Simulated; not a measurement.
# Rh2Ti2, PBE: a self-consistent calculation at fixed positions

Program: an electronic-structure code (development build), plane waves with its own PAW datasets. The cell is strained, with displaced atoms. It was generated, and needn't be a real material.

## Input

Lengths are in Å, energies in eV and positions fractional. Keys for the starting density, mixing and convergence are left out.

```yaml
crystal:
  lattice:
    - [2.782801, -0.013489, -3.379939]
    - [-0.036773, 2.957007, -0.020768]
    - [2.967105, -0.060058, 3.544327]
  atoms:
    - { symbol: Rh, position: [0.96004, 0.006995, 0.936254] }
    - { symbol: Rh, position: [0.582938, 0.909051, 0.459694] }
    - { symbol: Ti, position: [0.066861, 0.501653, 0.541299] }
    - { symbol: Ti, position: [0.457157, 0.532351, 0.980408] }
kpoints:
  mp_grid: { grid: [4, 6, 4], shift: [0.0, 0.5, 0.0] }
magnetization:
  spin_polarized: false
scf:
  occupations: { method: fermi_dirac }
  lower_state_search: "off"
hamiltonian:
  pseudopotentials: { kind: paw }
  xc: pbe
basis:
  ecutwfc: 420
```

## Result

- Free energy: -17806.6072 eV per cell, -4451.6518 eV per atom (its zero depends on the PAW datasets)
- Energy extrapolated to zero smearing: -17806.5374 eV per cell
- Valence electrons: 58
- k-points at the start of the run: 48
- Spin: not polarised

Electrons near each atom are the smooth valence density's integral over a sphere (radii in Å: Rh 1.40, Ti 1.40). The spheres may overlap, only waves up to 11 Å⁻¹ are summed, and the values aren't ionic charges.

| Atom | Electrons |
|---|---|
| Rh 1 | 16.59 |
| Rh 2 | 16.54 |
| Ti 3 | 11.39 |
| Ti 4 | 11.27 |

Long-wave Fourier components of the smooth valence density, as its integral over the cell times exp(-iG·r), in electrons:

| h k l | d, Å | Re | Im |
|---|---|---|---|
| 0 0 1 | 4.542 | -0.42 | 5.52 |
| 1 0 0 | 4.303 | 0.89 | 3.83 |
| 1 0 -1 | 3.458 | 4.26 | -10.1 |
| 0 1 0 | 2.956 | 5.17 | 6.85 |
| 1 0 1 | 2.871 | 6.23 | 5.26 |
| 0 1 -1 | 2.510 | -0.25 | -3.17 |
| 1 -1 0 | 2.449 | 4.19 | 15.5 |
| 0 1 1 | 2.447 | 2.10 | -4.51 |
| 1 1 0 | 2.425 | 0.36 | 4.19 |
| 0 0 2 | 2.271 | 22.7 | 8.14 |
| 1 1 -1 | 2.261 | 26.6 | -4.39 |
| 1 -1 -1 | 2.233 | 20.0 | -7.33 |
| 1 0 -2 | 2.181 | 2.49 | 2.89 |
| 2 0 0 | 2.152 | 18.2 | -4.06 |

This state isn't known to be the ground state.
